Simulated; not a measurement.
# Cm2O4, r2SCAN +U: a self-consistent calculation at fixed positions

Program: an electronic-structure code (development build), plane waves with its own PAW datasets. The cell is a known structure type with other elements put in, at an estimated volume. It was generated, and needn't be a real material.

## Input

Lengths are in Å, energies in eV and positions fractional. Keys for the starting density, mixing and convergence are left out.

```yaml
crystal:
  lattice:
    - [2.65974337, 2.65974337, 0.0]
    - [-2.65974337, 2.65974337, 0.0]
    - [0.0, 0.0, 5.31948675]
  atoms:
    - { symbol: Cm, position: [0.0, 0.0, 0.0], spin: 6.0 }
    - { symbol: Cm, position: [0.5, 0.5, 0.5], spin: 6.0 }
    - { symbol: O, position: [0.5, 0.0, 0.25] }
    - { symbol: O, position: [0.0, 0.5, 0.75] }
    - { symbol: O, position: [0.5, 0.0, 0.75] }
    - { symbol: O, position: [0.0, 0.5, 0.25] }
kpoints:
  mp_grid: { grid: [5, 5, 4], shift: [0.0, 0.0, 0.5] }
magnetization:
  spin_polarized: true
scf:
  occupations: { method: fermi_dirac, width: 0.0908 }
hamiltonian:
  pseudopotentials: { kind: paw }
  xc: r2scan
  hubbard:
    projectors: all-electron-ortho-atomic
    sites: [{ species: Cm, l: f, u_eff: 2.63 }]
basis:
  ecutwfc: 500
```

## Result

- Free energy: -34679.2381 eV per cell, -5779.8730 eV per atom (its zero depends on the PAW datasets)
- Energy extrapolated to zero smearing: -34679.1916 eV per cell
- Valence electrons: 60
- k-points at the start of the run: 12
- Spin: collinear
- Total spin moment of the cell: about 12.0 μB

Electrons near each atom are the smooth valence density's integral over a sphere (radii in Å: Cm 1.40, O 0.95). The spheres may overlap, only waves up to 11 Å⁻¹ are summed, and the values aren't ionic charges. The spin moments are the program's own, from other spheres that don't overlap.

| Atom | Electrons | Spin moment, μB |
|---|---|---|
| Cm 1 | 15.52 | 6.02 |
| Cm 2 | 15.52 | 6.02 |
| O 3 | 5.75 | -0.27 |
| O 4 | 5.75 | -0.27 |
| O 5 | 5.75 | -0.27 |
| O 6 | 5.75 | -0.27 |

Long-wave Fourier components of the smooth valence density, as its integral over the cell times exp(-iG·r), in electrons:

| h k l | d, Å | Re | Im |
|---|---|---|---|
| 0 1 1 | 3.071 | 19.6 | 0.00 |
| 0 1 -1 | 3.071 | 19.6 | 0.00 |
| 1 0 1 | 3.071 | 19.6 | 0.00 |
| 1 0 -1 | 3.071 | 19.6 | 0.00 |
| 0 0 2 | 2.660 | -0.03 | 0.00 |
| 1 1 2 | 1.881 | 20.7 | 0.00 |
| 1 1 -2 | 1.881 | 20.7 | 0.00 |
| 1 -1 2 | 1.881 | 20.7 | 0.00 |
| 1 -1 -2 | 1.881 | 20.7 | 0.00 |
| 0 2 0 | 1.881 | 20.7 | 0.00 |
| 2 0 0 | 1.881 | 20.7 | 0.00 |
| 0 1 3 | 1.604 | 6.53 | 0.00 |
| 0 1 -3 | 1.604 | 6.53 | 0.00 |
| 1 0 3 | 1.604 | 6.53 | 0.00 |

This state isn't known to be the ground state. An open f shell has many self-consistent states, and a run often ends in a higher one.
